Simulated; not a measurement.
# NbN, a composed functional: a self-consistent calculation at fixed positions

Program: an electronic-structure code (development build), plane waves with its own PAW datasets. The cell matches entry 1537822 of the Crystallography Open Database, at 1.012 times its volume per atom.

## Input

Lengths are in Å, energies in eV and positions fractional. Keys for the starting density, mixing and convergence are left out.

```yaml
crystal:
  lattice:
    - [0.0, 2.19850893, 2.19850893]
    - [2.19850893, 0.0, 2.19850893]
    - [2.19850893, 2.19850893, 0.0]
  atoms:
    - { symbol: Nb, position: [0.5, 0.5, 0.5] }
    - { symbol: "N", position: [0.0, 0.0, 0.0] }
kpoints:
  mp_grid: { grid: [7, 7, 7], shift: [0.0, 0.0, 0.0] }
magnetization:
  spin_polarized: false
scf:
  occupations: { method: cold, width: 0.0209 }
  lower_state_search: "off"
hamiltonian:
  pseudopotentials: { kind: paw }
  xc: { exchange: rpw86, correlation: pbe }
basis:
  ecutwfc: 420
```

## Result

- Free energy: -4982.5790 eV per cell, -2491.2895 eV per atom (its zero depends on the PAW datasets)
- Energy extrapolated to zero smearing: -4982.5789 eV per cell
- Valence electrons: 18
- k-points at the start of the run: 20
- Spin: not polarised

Electrons near each atom are the smooth valence density's integral over a sphere (radii in Å: Nb 1.40, N 1.02). The spheres may overlap, only waves up to 11 Å⁻¹ are summed, and the values aren't ionic charges.

| Atom | Electrons |
|---|---|
| Nb 1 | 11.74 |
| N 2 | 5.12 |

Long-wave Fourier components of the smooth valence density, as its integral over the cell times exp(-iG·r), in electrons:

| h k l | d, Å | Re | Im |
|---|---|---|---|
| 0 0 1 | 2.539 | -2.57 | 0.00 |
| 0 1 0 | 2.539 | -2.57 | 0.00 |
| 1 0 0 | 2.539 | -2.57 | 0.00 |
| 1 1 1 | 2.539 | -2.57 | 0.00 |
| 0 1 1 | 2.199 | 6.87 | 0.00 |
| 1 0 1 | 2.199 | 6.87 | 0.00 |
| 1 1 0 | 2.199 | 6.87 | 0.00 |
| 0 1 -1 | 1.555 | 3.20 | 0.00 |
| 1 0 -1 | 1.555 | 3.20 | 0.00 |
| 1 1 2 | 1.555 | 3.20 | 0.00 |
| 1 2 1 | 1.555 | 3.20 | 0.00 |
| 1 -1 0 | 1.555 | 3.20 | 0.00 |
| 2 1 1 | 1.555 | 3.20 | 0.00 |
| 0 1 2 | 1.326 | -0.40 | 0.00 |

This state isn't known to be the ground state.
